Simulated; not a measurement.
# Cd2Er4S8, PBE: a self-consistent calculation at fixed positions

Program: an electronic-structure code (development build), plane waves with its own PAW datasets. The cell matches entry 1525393 of the Crystallography Open Database, at 1.009 times its volume per atom.

## Input

Lengths are in Å, energies in eV and positions fractional. Keys for the starting density, mixing and convergence are left out.

```yaml
crystal:
  lattice:
    - [0.0, 5.56669723, 5.56669723]
    - [5.56669723, 0.0, 5.56669723]
    - [5.56669723, 5.56669723, 0.0]
  atoms:
    - { symbol: Cd, position: [0.125, 0.125, 0.125], spin: 0.0 }
    - { symbol: Cd, position: [0.875, 0.875, 0.875], spin: 0.0 }
    - { symbol: Er, position: [0.5, 0.5, 0.5], spin: 3.0 }
    - { symbol: Er, position: [0.0, 0.5, 0.5], spin: -3.0 }
    - { symbol: Er, position: [0.5, 0.5, 0.0], spin: 3.0 }
    - { symbol: Er, position: [0.5, 0.0, 0.5], spin: -3.0 }
    - { symbol: S, position: [0.2591, 0.2591, 0.2591], spin: 0.0 }
    - { symbol: S, position: [0.2773, 0.7409, 0.7409], spin: 0.0 }
    - { symbol: S, position: [0.2591, 0.2591, 0.7227], spin: 0.0 }
    - { symbol: S, position: [0.7409, 0.2773, 0.7409], spin: 0.0 }
    - { symbol: S, position: [0.7227, 0.2591, 0.2591], spin: 0.0 }
    - { symbol: S, position: [0.7409, 0.7409, 0.7409], spin: 0.0 }
    - { symbol: S, position: [0.2591, 0.7227, 0.2591], spin: 0.0 }
    - { symbol: S, position: [0.7409, 0.7409, 0.2773], spin: 0.0 }
kpoints:
  mp_grid: { grid: [3, 3, 3], shift: [0.0, 0.0, 0.0] }
magnetization:
  spin_polarized: true
scf:
  occupations: { method: fermi_dirac }
hamiltonian:
  pseudopotentials: { kind: paw }
  xc: pbe
basis:
  ecutwfc: 420
```

## Result

- Free energy: -72096.0008 eV per cell, -5149.7143 eV per atom (its zero depends on the PAW datasets)
- Energy extrapolated to zero smearing: -72095.9200 eV per cell
- Valence electrons: 176
- k-points at the start of the run: 14 (the crystal's symmetry wasn't imposed)
- Spin: collinear
- Total spin moment of the cell: about 0.0 μB

Electrons near each atom are the smooth valence density's integral over a sphere (radii in Å: Cd 1.40, Er 1.40, S 1.32). The spheres may overlap, only waves up to 11 Å⁻¹ are summed, and the values aren't ionic charges. The spin moments are the program's own, from other spheres that don't overlap.

| Atom | Electrons | Spin moment, μB |
|---|---|---|
| Cd 1 | 18.64 | 0.00 |
| Cd 2 | 18.64 | 0.00 |
| Er 3 | 19.92 | 2.78 |
| Er 4 | 19.93 | -2.78 |
| Er 5 | 19.93 | 2.78 |
| Er 6 | 19.92 | -2.78 |
| S 7 | 5.42 | -0.01 |
| S 8 | 5.42 | 0.01 |
| S 9 | 5.42 | -0.01 |
| S 10 | 5.42 | 0.01 |
| S 11 | 5.42 | 0.01 |
| S 12 | 5.42 | -0.01 |
| S 13 | 5.42 | 0.01 |
| S 14 | 5.42 | -0.01 |

Long-wave Fourier components of the smooth valence density, as its integral over the cell times exp(-iG·r), in electrons:

| h k l | d, Å | Re | Im |
|---|---|---|---|
| 0 0 1 | 6.428 | -17.1 | 0.00 |
| 0 1 0 | 6.428 | -17.1 | 0.00 |
| 1 0 0 | 6.428 | -17.1 | 0.00 |
| 1 1 1 | 6.428 | 17.1 | 0.00 |
| 1 2 1 | 3.936 | -31.4 | 0.00 |
| 2 1 1 | 3.936 | -31.4 | 0.00 |
| 0 1 -1 | 3.936 | 31.4 | 0.00 |
| 1 0 -1 | 3.936 | 31.4 | 0.00 |
| 1 1 2 | 3.936 | -31.4 | 0.00 |
| 1 -1 0 | 3.936 | 31.4 | 0.00 |
| 0 1 2 | 3.357 | -50.3 | 0.00 |
| 0 2 1 | 3.357 | -50.4 | 0.00 |
| 1 0 2 | 3.357 | -50.4 | 0.00 |
| 1 1 -1 | 3.357 | 50.3 | 0.00 |

This state isn't known to be the ground state. An open f shell has many self-consistent states, and a run often ends in a higher one.
